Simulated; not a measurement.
# Sn8Rh4, r2SCAN: a self-consistent calculation at fixed positions

Program: an electronic-structure code (development build), plane waves with its own PAW datasets. The cell is a slab in vacuum. It was generated, and needn't be a real material.

## Input

Lengths are in Å, energies in eV and positions fractional. Keys for the starting density, mixing and convergence are left out.

```yaml
crystal:
  lattice:
    - [11.06557, 0.0, 0.0]
    - [-0.136648, -4.727145, 0.0]
    - [0.0, 0.0, 17.562363]
  atoms:
    - { symbol: Sn, position: [0.453838, 0.26348, 0.115107] }
    - { symbol: Sn, position: [0.704463, 0.760018, 0.258006] }
    - { symbol: Sn, position: [0.799953, 0.240502, 0.033486] }
    - { symbol: Sn, position: [0.080501, 0.779842, 0.197305] }
    - { symbol: Rh, position: [0.221301, 0.237443, 0.21494] }
    - { symbol: Rh, position: [0.857944, 0.752649, 0.104244] }
    - { symbol: Rh, position: [0.694828, 0.300764, 0.186397] }
    - { symbol: Rh, position: [0.29159, 0.749429, 0.095356] }
    - { symbol: Sn, position: [0.091082, 0.287567, 0.062422] }
    - { symbol: Sn, position: [0.600723, 0.771684, 0.042218] }
    - { symbol: Sn, position: [0.926363, 0.267076, 0.2573] }
    - { symbol: Sn, position: [0.447829, 0.717774, 0.238982] }
kpoints:
  mp_grid: { grid: [2, 4, 1], shift: [0.5, 0.0, 0.0] }
magnetization:
  spin_polarized: false
scf:
  occupations: { method: fermi_dirac }
  lower_state_search: "off"
hamiltonian:
  pseudopotentials: { kind: paw }
  xc: r2scan
basis:
  ecutwfc: 500
```

## Result

- Free energy: -73964.2188 eV per cell, -6163.6849 eV per atom (its zero depends on the PAW datasets)
- Energy extrapolated to zero smearing: -73964.0558 eV per cell
- Valence electrons: 180
- k-points at the start of the run: 4
- Spin: not polarised

Electrons near each atom are the smooth valence density's integral over a sphere (radii in Å: Sn 1.40, Rh 1.40). The spheres may overlap, only waves up to 11 Å⁻¹ are summed, and the values aren't ionic charges.

| Atom | Electrons |
|---|---|
| Sn 1 | 12.12 |
| Sn 2 | 12.23 |
| Sn 3 | 12.15 |
| Sn 4 | 12.17 |
| Rh 5 | 15.94 |
| Rh 6 | 15.99 |
| Rh 7 | 16.14 |
| Rh 8 | 15.90 |
| Sn 9 | 11.98 |
| Sn 10 | 12.04 |
| Sn 11 | 12.04 |
| Sn 12 | 12.06 |

Long-wave Fourier components of the smooth valence density, as the integral over the cell of the density times exp(-iG·r), in electrons:

| h k l | d, Å | Re | Im |
|---|---|---|---|
| 0 0 1 | 17.562 | 91.0 | -126 |
| 1 0 0 | 11.061 | 2.45 | 13.7 |
| 1 0 1 | 9.359 | 5.12 | 4.50 |
| 1 0 -1 | 9.359 | -4.80 | 8.60 |
| 0 0 2 | 8.781 | -30.8 | -89.9 |
| 1 0 2 | 6.877 | -5.46 | 4.95 |
| 1 0 -2 | 6.877 | 2.53 | 4.06 |
| 0 0 3 | 5.854 | -25.6 | -5.84 |
| 2 0 0 | 5.530 | -20.0 | -1.06 |
| 2 0 1 | 5.275 | -13.1 | 14.6 |
| 2 0 -1 | 5.275 | -10.2 | -12.5 |
| 1 0 3 | 5.174 | -1.95 | 17.4 |
| 1 0 -3 | 5.174 | 4.71 | 13.5 |
| 0 1 0 | 4.727 | -5.07 | 0.63 |

This state isn't known to be the ground state.
